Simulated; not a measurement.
# In10Co2Ho2Sn, PBE: a self-consistent calculation at fixed positions

Program: an electronic-structure code (development build), plane waves with its own PAW datasets. The cell is a crystal's, with a point defect. It was generated, and needn't be a real material.

## Input

Lengths are in Å, energies in eV and positions fractional. Keys for the starting density, mixing and convergence are left out.

```yaml
crystal:
  lattice:
    - [4.61974, 0.007802, -7.504382]
    - [0.013441, 4.621264, 0.00346]
    - [4.628896, 0.01908, 7.51]
  atoms:
    - { symbol: In, position: [0.349519, 0.478042, 0.651316] }
    - { symbol: In, position: [0.845143, 0.504666, 0.155858] }
    - { symbol: In, position: [0.116341, 0.010469, 0.403988] }
    - { symbol: In, position: [0.599765, 0.974122, 0.905273] }
    - { symbol: In, position: [0.160967, 0.500576, 0.848256] }
    - { symbol: In, position: [0.655128, 0.514609, 0.345858] }
    - { symbol: In, position: [0.407954, 0.982709, 0.104388] }
    - { symbol: In, position: [0.905293, 0.002908, 0.604403] }
    - { symbol: Co, position: [0.247552, 0.021121, 0.746332] }
    - { symbol: Co, position: [0.759719, 0.993451, 0.251642] }
    - { symbol: In, position: [0.247577, 0.510246, 0.258749] }
    - { symbol: In, position: [0.742066, 0.486013, 0.7506] }
    - { symbol: Ho, position: [0.995828, 0.999663, 0.007098] }
    - { symbol: Ho, position: [0.494971, 0.996487, 0.493643] }
    - { symbol: Sn, position: [0.080083, 0.554108, 0.525605] }
kpoints:
  mp_grid: { grid: [3, 4, 3], shift: [0.0, 0.0, 0.5] }
magnetization:
  spin_polarized: false
scf:
  occupations: { method: fermi_dirac }
  lower_state_search: "off"
hamiltonian:
  pseudopotentials: { kind: paw }
  xc: pbe
basis:
  ecutwfc: 420
```

## Result

- Free energy: -94885.8128 eV per cell, -6325.7209 eV per atom (its zero depends on the PAW datasets)
- Energy extrapolated to zero smearing: -94885.0817 eV per cell
- Valence electrons: 220
- k-points at the start of the run: 19
- Spin: not polarised

Electrons near each atom are the smooth valence density's integral over a sphere (radii in Å: In 1.40, Co 1.39, Ho 1.40, Sn 1.40). The spheres may overlap, only waves up to 11 Å⁻¹ are summed, and the values aren't ionic charges.

| Atom | Electrons |
|---|---|
| In 1 | 12.03 |
| In 2 | 11.58 |
| In 3 | 11.82 |
| In 4 | 11.50 |
| In 5 | 11.62 |
| In 6 | 11.52 |
| In 7 | 11.48 |
| In 8 | 11.56 |
| Co 9 | 16.70 |
| Co 10 | 16.59 |
| In 11 | 11.54 |
| In 12 | 11.49 |
| Ho 13 | 18.99 |
| Ho 14 | 19.03 |
| Sn 15 | 13.01 |

Long-wave Fourier components of the smooth valence density, as its integral over the cell times exp(-iG·r), in electrons:

| h k l | d, Å | Re | Im |
|---|---|---|---|
| 0 0 1 | 7.879 | -13.8 | 0.01 |
| 1 0 0 | 7.870 | 10.5 | -7.09 |
| 1 0 -1 | 7.507 | -13.4 | 8.28 |
| 1 0 1 | 4.624 | 35.2 | 9.24 |
| 0 1 0 | 4.621 | 33.4 | 4.13 |
| 1 0 -2 | 4.404 | 7.92 | 0.35 |
| 2 0 -1 | 4.399 | -7.04 | 8.25 |
| 0 1 1 | 3.996 | 14.2 | -3.30 |
| 1 1 0 | 3.992 | -9.09 | 4.38 |
| 1 -1 0 | 3.978 | -5.01 | 3.47 |
| 0 1 -1 | 3.976 | 4.43 | 2.28 |
| 0 0 2 | 3.939 | -7.23 | -3.14 |
| 1 -1 -1 | 3.938 | -4.76 | -0.21 |
| 2 0 0 | 3.935 | -12.5 | -6.89 |

This state isn't known to be the ground state.
